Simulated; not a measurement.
# Ag6O4Nb2, r2SCAN with spin-orbit coupling: a self-consistent calculation at fixed positions

Program: an electronic-structure code (development build), plane waves with its own PAW datasets. The cell is a known structure type with other elements put in, at an estimated volume. It was generated, and needn't be a real material.

## Input

Lengths are in Å, energies in eV and positions fractional. Keys for the starting density, mixing and convergence are left out.

```yaml
crystal:
  lattice:
    - [0.0, 0.0, 5.808397]
    - [6.094022, 0.0, 0.0]
    - [3.047011, 5.072401, -2.904198]
  atoms:
    - { symbol: Ag, position: [0.5, 0.0, 0.5] }
    - { symbol: Ag, position: [0.0, 0.0, 0.5] }
    - { symbol: Ag, position: [0.0, 0.5, 0.5] }
    - { symbol: Ag, position: [0.5, 0.5, 0.5] }
    - { symbol: O, position: [0.0945, 0.2323, 0.189] }
    - { symbol: O, position: [0.9055, 0.7677, 0.811] }
    - { symbol: O, position: [0.4055, 0.4213, 0.811] }
    - { symbol: O, position: [0.5945, 0.5787, 0.189] }
    - { symbol: Ag, position: [0.0, 0.0, 0.0] }
    - { symbol: Ag, position: [0.5, 0.0, 0.0] }
    - { symbol: Nb, position: [0.25, 0.5, 0.0] }
    - { symbol: Nb, position: [0.75, 0.5, 0.0] }
kpoints:
  mp_grid: { grid: [4, 4, 4], shift: [0.0, 0.0, 0.5] }
magnetization:
  noncollinear: true
  spin_orbit: true
scf:
  occupations: { method: fermi_dirac }
hamiltonian:
  pseudopotentials: { kind: paw_fr }
  xc: r2scan
basis:
  ecutwfc: 500
```

## Result

- Free energy: -56962.1108 eV per cell, -4746.8426 eV per atom (its zero depends on the PAW datasets)
- Energy extrapolated to zero smearing: -56961.9847 eV per cell
- Valence electrons: 164
- k-points at the start of the run: 17
- Spin: spinor wavefunctions, with every site's spin moment under 0.01 μB

Electrons near each atom are the smooth valence density's integral over a sphere (radii in Å: Ag 1.40, O 0.95, Nb 1.40). The spheres may overlap, only waves up to 11 Å⁻¹ are summed, and the values aren't ionic charges.

| Atom | Electrons |
|---|---|
| Ag 1 | 18.13 |
| Ag 2 | 18.13 |
| Ag 3 | 18.13 |
| Ag 4 | 18.13 |
| O 5 | 5.78 |
| O 6 | 5.78 |
| O 7 | 5.78 |
| O 8 | 5.78 |
| Ag 9 | 18.06 |
| Ag 10 | 18.06 |
| Nb 11 | 11.74 |
| Nb 12 | 11.74 |

Long-wave Fourier components of the smooth valence density, as its integral over the cell times exp(-iG·r), in electrons:

| h k l | d, Å | Re | Im |
|---|---|---|---|
| 0 1 0 | 5.224 | 4.26 | 0.00 |
| 0 1 1 | 5.224 | 4.26 | 0.00 |
| 0 0 1 | 5.072 | -4.64 | 0.00 |
| 1 -1 -2 | 3.237 | -15.1 | 0.00 |
| 1 1 1 | 3.237 | -15.1 | 0.00 |
| 1 1 -1 | 3.237 | 15.1 | 0.00 |
| 1 -1 0 | 3.237 | 15.1 | 0.00 |
| 0 2 1 | 3.047 | -21.8 | 0.00 |
| 0 1 2 | 2.957 | 13.5 | 0.00 |
| 0 1 -1 | 2.957 | 13.5 | 0.00 |
| 2 0 -1 | 2.904 | -20.4 | 0.00 |
| 0 2 0 | 2.612 | 75.9 | 0.00 |
| 0 2 2 | 2.612 | 75.9 | 0.00 |
| 1 2 0 | 2.608 | -7.44 | 0.00 |

This state isn't known to be the ground state.
